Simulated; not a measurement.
# Bi4Nd2Au2, r2SCAN +U: a self-consistent calculation at fixed positions

Program: an electronic-structure code (development build), plane waves with its own PAW datasets. The cell is a known structure type with other elements put in, at an estimated volume. It was generated, and needn't be a real material.

## Input

Lengths are in Å, energies in eV and positions fractional. Keys for the starting density, mixing and convergence are left out.

```yaml
crystal:
  lattice:
    - [4.6164235, 0.0, 0.0]
    - [0.0, 4.6164235, 0.0]
    - [0.0, 0.0, 9.78392569]
  atoms:
    - { symbol: Bi, position: [0.25, 0.25, 0.8153] }
    - { symbol: Bi, position: [0.75, 0.75, 0.1847] }
    - { symbol: Nd, position: [0.75, 0.75, 0.7635], spin: 3.0 }
    - { symbol: Nd, position: [0.25, 0.25, 0.2365], spin: -3.0 }
    - { symbol: Bi, position: [0.75, 0.25, 0.5] }
    - { symbol: Bi, position: [0.25, 0.75, 0.5] }
    - { symbol: Au, position: [0.75, 0.25, 0.0] }
    - { symbol: Au, position: [0.25, 0.75, 0.0] }
kpoints:
  mp_grid: { grid: [4, 4, 2], shift: [0.0, 0.0, 0.5] }
magnetization:
  spin_polarized: true
scf:
  occupations: { method: fermi_dirac }
hamiltonian:
  pseudopotentials: { kind: paw }
  xc: r2scan
  hubbard:
    projectors: all-electron-ortho-atomic
    sites: [{ species: Nd, l: f, u: 8.25, j: 0.72 }]
basis:
  ecutwfc: 500
```

## Result

- Free energy: -90667.9157 eV per cell, -11333.4895 eV per atom (its zero depends on the PAW datasets)
- Energy extrapolated to zero smearing: -90667.8633 eV per cell
- Valence electrons: 126
- k-points at the start of the run: 16 (the crystal's symmetry wasn't imposed)
- Spin: collinear
- Total spin moment of the cell: about 0.0 μB

Electrons near each atom are the smooth valence density's integral over a sphere (radii in Å: Bi 1.40, Nd 1.40, Au 1.40). The spheres may overlap, only waves up to 11 Å⁻¹ are summed, and the values aren't ionic charges. The spin moments are the program's own, from other spheres that don't overlap.

| Atom | Electrons | Spin moment, μB |
|---|---|---|
| Bi 1 | 12.96 | -0.01 |
| Bi 2 | 12.96 | 0.01 |
| Nd 3 | 11.42 | 3.07 |
| Nd 4 | 11.42 | -3.07 |
| Bi 5 | 12.90 | 0.00 |
| Bi 6 | 12.90 | 0.00 |
| Au 7 | 17.93 | 0.00 |
| Au 8 | 17.93 | 0.00 |

Long-wave Fourier components of the smooth valence density, as its integral over the cell times exp(-iG·r), in electrons:

| h k l | d, Å | Re | Im |
|---|---|---|---|
| 0 0 1 | 9.784 | 21.5 | 0.00 |
| 0 0 2 | 4.892 | 19.0 | 0.00 |
| 0 1 1 | 4.175 | 1.37 | 0.00 |
| 0 1 -1 | 4.175 | -1.37 | 0.00 |
| 1 0 1 | 4.175 | 1.37 | 0.00 |
| 1 0 -1 | 4.175 | -1.37 | 0.00 |
| 0 1 2 | 3.357 | 10.4 | 0.00 |
| 0 1 -2 | 3.357 | -10.4 | 0.00 |
| 1 0 2 | 3.357 | 10.4 | 0.00 |
| 1 0 -2 | 3.357 | -10.4 | 0.00 |
| 1 1 0 | 3.264 | 11.1 | 0.00 |
| 1 -1 0 | 3.264 | -11.1 | 0.00 |
| 0 0 3 | 3.261 | -11.8 | 0.00 |
| 1 1 1 | 3.096 | 0.15 | 0.00 |

This state isn't known to be the ground state. An open f shell has many self-consistent states, and a run often ends in a higher one.
